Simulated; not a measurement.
# Na2H2O4RhV, PBE +U: a self-consistent calculation at fixed positions

Program: an electronic-structure code (development build), plane waves with its own PAW datasets. The cell is a stack of two films. It was generated, and needn't be a real material.

## Input

Lengths are in Å, energies in eV and positions fractional. Keys for the starting density, mixing and convergence are left out.

```yaml
crystal:
  lattice:
    - [2.83628, 0.001791, -0.002791]
    - [-0.730756, -4.849418, 0.004461]
    - [-0.008282, -0.006564, 8.36586]
  atoms:
    - { symbol: Na, position: [0.261214, 0.758484, 0.200287], spin: 0.0 }
    - { symbol: Na, position: [0.769669, 0.8512, 0.522062], spin: 0.0 }
    - { symbol: H, position: [0.971748, 0.209583, 0.045286], spin: 0.0 }
    - { symbol: H, position: [0.513115, 0.296958, 0.365021], spin: 0.0 }
    - { symbol: O, position: [0.891458, 0.055705, 0.279363], spin: 0.0 }
    - { symbol: O, position: [0.42707, 0.15508, 0.596477], spin: 0.0 }
    - { symbol: O, position: [0.60868, 0.45058, 0.124011], spin: 0.0 }
    - { symbol: O, position: [0.110575, 0.533059, 0.443496], spin: 0.0 }
    - { symbol: Rh, position: [0.574846, 0.218218, 0.817569], spin: 1.0 }
    - { symbol: V, position: [0.063377, 0.723408, 0.816891], spin: -2.0 }
kpoints:
  mp_grid: { grid: [6, 4, 2], shift: [0.0, 0.0, 0.0] }
magnetization:
  spin_polarized: true
scf:
  occupations: { method: gaussian, width: 0.0164 }
hamiltonian:
  pseudopotentials: { kind: paw }
  xc: pbe
  hubbard:
    projectors: all-electron-ortho-atomic
    sites: [{ species: V, l: d, u: 6.83, j: 0.42 }]
basis:
  ecutwfc: 420
```

## Result

- Free energy: -14573.1631 eV per cell, -1457.3163 eV per atom (its zero depends on the PAW datasets)
- Energy extrapolated to zero smearing: -14573.1626 eV per cell
- Valence electrons: 74
- k-points at the start of the run: 28
- Spin: collinear
- Total spin moment of the cell: about -0.2 μB

Electrons near each atom are the smooth valence density's integral over a sphere (radii in Å: Na 1.40, H 0.66, O 0.95, Rh 1.40, V 1.40). The spheres may overlap, only waves up to 11 Å⁻¹ are summed, and the values aren't ionic charges. The spin moments are the program's own, from other spheres that don't overlap.

| Atom | Electrons | Spin moment, μB |
|---|---|---|
| Na 1 | 8.88 | 0.00 |
| Na 2 | 8.95 | 0.00 |
| H 3 | 0.41 | -0.03 |
| H 4 | 0.33 | -0.07 |
| O 5 | 5.37 | 0.74 |
| O 6 | 5.50 | 0.42 |
| O 7 | 5.34 | 0.36 |
| O 8 | 5.36 | 0.71 |
| Rh 9 | 16.33 | 0.30 |
| V 10 | 11.69 | -2.62 |

Eigenvalues of the Hubbard occupation matrices (spin up; spin down):

- V 10 3d: 0.01 0.03 0.04 0.05 0.08; 0.05 0.14 0.98 0.99 0.99

Long-wave Fourier components of the smooth valence density, as its integral over the cell times exp(-iG·r), in electrons:

| h k l | d, Å | Re | Im |
|---|---|---|---|
| 0 0 1 | 8.366 | -1.27 | 8.98 |
| 0 1 0 | 4.849 | 3.69 | 2.30 |
| 0 1 1 | 4.198 | 2.86 | -0.22 |
| 0 1 -1 | 4.192 | -14.1 | -6.88 |
| 0 0 2 | 4.183 | -12.7 | 6.39 |
| 0 1 2 | 3.170 | -0.76 | 1.45 |
| 0 1 -2 | 3.165 | -5.95 | 2.06 |
| 1 0 0 | 2.804 | -1.71 | 2.30 |
| 0 0 3 | 2.789 | -29.5 | 1.50 |
| 1 0 -1 | 2.660 | 0.10 | 2.40 |
| 1 0 1 | 2.658 | -7.32 | -6.98 |
| 1 -1 0 | 2.602 | -10.3 | -12.1 |
| 1 -1 -1 | 2.486 | -21.3 | -4.49 |
| 1 -1 1 | 2.483 | 8.83 | -13.5 |

This state isn't known to be the ground state.
